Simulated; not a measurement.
# Ga3Nb, PBE: a self-consistent calculation at fixed positions

Program: an electronic-structure code (development build), plane waves with its own PAW datasets. The cell is strained, with displaced atoms. It was generated, and needn't be a real material.

## Input

Lengths are in Å, energies in eV and positions fractional. Keys for the starting density, mixing and convergence are left out.

```yaml
crystal:
  lattice:
    - [-0.00672, 3.901601, -0.002823]
    - [3.905405, -0.00672, 0.004993]
    - [1.943586, 1.950695, -4.49702]
  atoms:
    - { symbol: Ga, position: [0.478923, 0.38419, 0.9995] }
    - { symbol: Nb, position: [0.958453, 0.018631, 0.029817] }
    - { symbol: Ga, position: [0.681469, 0.217456, 0.530814] }
    - { symbol: Ga, position: [0.300888, 0.786064, 0.506172] }
kpoints:
  mp_grid: { grid: [5, 5, 4], shift: [0.0, 0.5, 0.0] }
magnetization:
  spin_polarized: false
scf:
  occupations: { method: fermi_dirac }
  lower_state_search: "off"
hamiltonian:
  pseudopotentials: { kind: paw }
  xc: pbe
basis:
  ecutwfc: 420
```

## Result

- Free energy: -15900.7992 eV per cell, -3975.1998 eV per atom (its zero depends on the PAW datasets)
- Energy extrapolated to zero smearing: -15900.7854 eV per cell
- Valence electrons: 52
- k-points at the start of the run: 51
- Spin: not polarised

Electrons near each atom are the smooth valence density's integral over a sphere (radii in Å: Ga 1.40, Nb 1.40). The spheres may overlap, only waves up to 11 Å⁻¹ are summed, and the values aren't ionic charges.

| Atom | Electrons |
|---|---|
| Ga 1 | 12.44 |
| Nb 2 | 11.45 |
| Ga 3 | 12.20 |
| Ga 4 | 12.20 |

Long-wave Fourier components of the smooth valence density, as its integral over the cell times exp(-iG·r), in electrons:

| h k l | d, Å | Re | Im |
|---|---|---|---|
| 0 0 1 | 4.498 | -1.26 | 0.75 |
| 0 1 0 | 3.586 | 4.91 | -7.68 |
| 1 0 1 | 3.581 | 4.09 | -1.08 |
| 0 1 1 | 3.579 | -2.37 | -8.77 |
| 1 0 0 | 3.578 | -9.25 | 0.40 |
| 1 -1 0 | 2.765 | -4.22 | -3.68 |
| 1 1 1 | 2.755 | -3.27 | 7.37 |
| 0 1 -1 | 2.381 | -5.50 | -5.42 |
| 1 0 2 | 2.379 | -6.30 | -1.04 |
| 1 0 -1 | 2.376 | 3.42 | 2.28 |
| 0 1 2 | 2.376 | -0.59 | -7.90 |
| 1 -1 1 | 2.358 | 26.8 | -4.21 |
| 1 -1 -1 | 2.353 | 25.4 | 0.97 |
| 1 1 0 | 2.350 | 22.7 | 7.15 |

This state isn't known to be the ground state.
